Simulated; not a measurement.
# Bi4S4Cl4, a composed functional: a self-consistent calculation at fixed positions

Program: an electronic-structure code (development build), plane waves with its own PAW datasets. The cell is a known structure type with other elements put in, at an estimated volume, with no exact symmetry. It was generated, and needn't be a real material.

## Input

Lengths are in Å, energies in eV and positions fractional. Keys for the starting density, mixing and convergence are left out.

```yaml
crystal:
  lattice:
    - [7.93161499, 0.00207776, -0.06329928]
    - [0.00251292, 9.55886744, -0.04986334]
    - [-0.03164964, -0.02061358, 3.91354728]
  atoms:
    - { symbol: Bi, position: [0.18087, 0.128271, 0.255377] }
    - { symbol: Bi, position: [0.869738, 0.83518, 0.847339] }
    - { symbol: Bi, position: [0.656531, 0.372461, 0.261393] }
    - { symbol: Bi, position: [0.342013, 0.643131, 0.847039] }
    - { symbol: S, position: [0.817632, 0.015403, 0.328137] }
    - { symbol: S, position: [0.206727, 0.962388, 0.710062] }
    - { symbol: S, position: [0.338138, 0.480538, 0.251224] }
    - { symbol: S, position: [0.76013, 0.521804, 0.728407] }
    - { symbol: Cl, position: [0.462814, 0.803445, 0.30279] }
    - { symbol: Cl, position: [0.53524, 0.157608, 0.675115] }
    - { symbol: Cl, position: [0.992453, 0.684178, 0.275394] }
    - { symbol: Cl, position: [0.01681, 0.338716, 0.769805] }
kpoints:
  mp_grid: { grid: [3, 2, 5], shift: [0.5, 0.5, 0.5] }
magnetization:
  spin_polarized: false
scf:
  occupations: { method: methfessel_paxton, width: 0.1403 }
  lower_state_search: "off"
hamiltonian:
  pseudopotentials: { kind: paw }
  xc: { exchange: { rpbe: 0.36, slater: 0.64 }, correlation: pbe }
basis:
  ecutwfc: 420
```

## Result

- Free energy: -56238.3782 eV per cell, -4686.5315 eV per atom (its zero depends on the PAW datasets)
- Energy extrapolated to zero smearing: -56238.3782 eV per cell
- Valence electrons: 112
- k-points at the start of the run: 15
- Spin: not polarised

Electrons near each atom are the smooth valence density's integral over a sphere (radii in Å: Bi 1.40, S 1.32, Cl 1.28). The spheres may overlap, only waves up to 11 Å⁻¹ are summed, and the values aren't ionic charges.

| Atom | Electrons |
|---|---|
| Bi 1 | 12.66 |
| Bi 2 | 12.75 |
| Bi 3 | 12.70 |
| Bi 4 | 12.89 |
| S 5 | 5.19 |
| S 6 | 5.32 |
| S 7 | 5.47 |
| S 8 | 5.29 |
| Cl 9 | 6.20 |
| Cl 10 | 6.11 |
| Cl 11 | 6.25 |
| Cl 12 | 6.11 |

Long-wave Fourier components of the smooth valence density, as its integral over the cell times exp(-iG·r), in electrons:

| h k l | d, Å | Re | Im |
|---|---|---|---|
| 0 1 0 | 9.559 | -1.98 | 4.72 |
| 1 0 0 | 7.931 | 1.52 | -2.31 |
| 1 1 0 | 6.105 | 13.5 | -0.82 |
| 1 -1 0 | 6.102 | 10.3 | -7.59 |
| 0 2 0 | 4.779 | -4.38 | -0.76 |
| 1 2 0 | 4.094 | -27.0 | 3.25 |
| 1 -2 0 | 4.093 | 24.7 | -3.81 |
| 2 0 0 | 3.965 | -8.08 | 6.52 |
| 0 0 1 | 3.913 | 3.27 | -3.38 |
| 2 1 0 | 3.663 | -30.2 | 1.25 |
| 2 -1 0 | 3.662 | 29.5 | -5.51 |
| 0 1 -1 | 3.635 | 9.14 | 8.84 |
| 0 1 1 | 3.608 | -16.7 | 8.05 |
| 1 0 -1 | 3.532 | 4.44 | -6.12 |

This state isn't known to be the ground state.
